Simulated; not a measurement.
# Te2O4H4SrFe2As2, r2SCAN: a self-consistent calculation at fixed positions

Program: an electronic-structure code (development build), plane waves with its own PAW datasets. The cell is a stack of two films. It was generated, and needn't be a real material.

## Input

Lengths are in Å, energies in eV and positions fractional. Keys for the starting density, mixing and convergence are left out.

```yaml
crystal:
  lattice:
    - [3.582285, 0.127699, -0.110092]
    - [1.571568, -6.075764, -0.130784]
    - [-0.305836, 0.122363, 10.282601]
  atoms:
    - { symbol: Te, position: [0.124761, 0.039827, 0.425101] }
    - { symbol: Te, position: [0.757808, 0.760962, 0.156738] }
    - { symbol: O, position: [0.493316, 0.287148, 0.422408] }
    - { symbol: O, position: [0.388331, 0.516312, 0.15714] }
    - { symbol: O, position: [0.737478, 0.804285, 0.452912] }
    - { symbol: O, position: [0.143616, 0.000958, 0.187389] }
    - { symbol: H, position: [0.442335, 0.393636, 0.339577] }
    - { symbol: H, position: [0.42633, 0.416756, 0.076685] }
    - { symbol: H, position: [0.826784, 0.602988, 0.455076] }
    - { symbol: H, position: [0.033573, 0.205304, 0.190203] }
    - { symbol: Sr, position: [0.592418, 0.019031, 0.940572] }
    - { symbol: Fe, position: [0.875218, 0.467683, 0.837206] }
    - { symbol: Fe, position: [0.406204, 0.377904, 0.63102] }
    - { symbol: As, position: [0.014167, 0.174997, 0.675646] }
    - { symbol: As, position: [0.273664, 0.669457, 0.79193] }
kpoints:
  mp_grid: { grid: [5, 3, 2], shift: [0.5, 0.0, 0.0] }
magnetization:
  spin_polarized: false
scf:
  occupations: { method: cold, width: 0.0271 }
  lower_state_search: "off"
hamiltonian:
  pseudopotentials: { kind: paw }
  xc: r2scan
basis:
  ecutwfc: 500
```

## Result

- Free energy: -38572.9079 eV per cell, -2571.5272 eV per atom (its zero depends on the PAW datasets)
- Energy extrapolated to zero smearing: -38572.9074 eV per cell
- Valence electrons: 132
- k-points at the start of the run: 16
- Spin: not polarised

Electrons near each atom are the smooth valence density's integral over a sphere (radii in Å: Te 1.40, O 0.95, H 0.66, Sr 1.40, Fe 1.40, As 1.40). The spheres may overlap, only waves up to 11 Å⁻¹ are summed, and the values aren't ionic charges.

| Atom | Electrons |
|---|---|
| Te 1 | 13.88 |
| Te 2 | 14.07 |
| O 3 | 5.73 |
| O 4 | 5.75 |
| O 5 | 5.59 |
| O 6 | 5.62 |
| H 7 | 0.78 |
| H 8 | 0.95 |
| H 9 | 0.58 |
| H 10 | 0.57 |
| Sr 11 | 8.14 |
| Fe 12 | 15.85 |
| Fe 13 | 15.88 |
| As 14 | 14.43 |
| As 15 | 14.38 |

Long-wave Fourier components of the smooth valence density, as its integral over the cell times exp(-iG·r), in electrons:

| h k l | d, Å | Re | Im |
|---|---|---|---|
| 0 0 1 | 10.265 | -7.32 | 18.2 |
| 0 1 0 | 6.126 | -4.56 | -4.64 |
| 0 1 -1 | 5.325 | -26.8 | 45.5 |
| 0 1 1 | 5.198 | 7.28 | -1.78 |
| 0 0 2 | 5.133 | -16.7 | -3.35 |
| 0 1 -2 | 3.989 | 23.2 | -9.04 |
| 0 1 2 | 3.882 | 11.4 | -1.73 |
| 1 0 0 | 3.497 | 5.09 | -6.07 |
| 0 0 3 | 3.422 | -21.8 | -16.6 |
| 1 0 -1 | 3.364 | -8.90 | 7.94 |
| 1 1 0 | 3.363 | 4.09 | -3.71 |
| 1 1 -1 | 3.260 | -13.1 | -10.1 |
| 1 0 1 | 3.258 | 7.31 | 18.4 |
| 1 1 1 | 3.135 | -7.90 | 7.00 |

This state isn't known to be the ground state.
